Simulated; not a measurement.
# Bi2Se2, PBE with spin-orbit coupling: a self-consistent calculation at fixed positions

Program: an electronic-structure code (development build), plane waves with its own PAW datasets. The cell is strained, with displaced atoms. It was generated, and needn't be a real material.

## Input

Lengths are in Å, energies in eV and positions fractional. Keys for the starting density, mixing and convergence are left out.

```yaml
crystal:
  lattice:
    - [3.089573, 2.939223, 0.000209]
    - [3.089791, -2.939452, 0.000287]
    - [1.003079, 0.000115, -11.468729]
  atoms:
    - { symbol: Bi, position: [0.845183, 0.853615, 0.353452] }
    - { symbol: Bi, position: [0.169099, 0.255553, 0.639817] }
    - { symbol: Se, position: [0.741166, 0.763755, 0.582371] }
    - { symbol: Se, position: [0.255524, 0.254874, 0.400832] }
kpoints:
  mp_grid: { grid: [4, 4, 2], shift: [0.5, 0.5, 0.5] }
magnetization:
  noncollinear: true
  spin_orbit: true
scf:
  occupations: { method: fermi_dirac }
hamiltonian:
  pseudopotentials: { kind: paw_fr }
  xc: pbe
basis:
  ecutwfc: 420
```

## Result

- Free energy: -35815.0899 eV per cell, -8953.7725 eV per atom (its zero depends on the PAW datasets)
- Energy extrapolated to zero smearing: -35815.0497 eV per cell
- Valence electrons: 62
- k-points at the start of the run: 16
- Spin: spinor wavefunctions, with every site's spin moment under 0.01 μB

Electrons near each atom are the smooth valence density's integral over a sphere (radii in Å: Bi 1.40, Se 1.40). The spheres may overlap, only waves up to 11 Å⁻¹ are summed, and the values aren't ionic charges.

| Atom | Electrons |
|---|---|
| Bi 1 | 12.87 |
| Bi 2 | 12.79 |
| Se 3 | 14.99 |
| Se 4 | 15.03 |

Long-wave Fourier components of the smooth valence density, as its integral over the cell times exp(-iG·r), in electrons:

| h k l | d, Å | Re | Im |
|---|---|---|---|
| 0 0 1 | 11.469 | -43.8 | -1.74 |
| 0 0 2 | 5.734 | 6.25 | 0.99 |
| 0 1 0 | 4.252 | 6.71 | -2.19 |
| 1 0 0 | 4.251 | 9.84 | -0.51 |
| 0 1 1 | 4.067 | -3.57 | -3.49 |
| 1 0 1 | 4.067 | -5.86 | -0.97 |
| 0 1 -1 | 3.911 | -4.48 | 5.15 |
| 1 0 -1 | 3.910 | -5.20 | 0.69 |
| 0 0 3 | 3.823 | 21.2 | 1.72 |
| 0 1 2 | 3.518 | 4.45 | 6.45 |
| 1 0 2 | 3.518 | 3.68 | 2.50 |
| 0 1 -2 | 3.321 | -6.56 | -2.23 |
| 1 0 -2 | 3.321 | -9.00 | 0.94 |
| 1 1 0 | 3.078 | -31.9 | 5.08 |

This state isn't known to be the ground state.
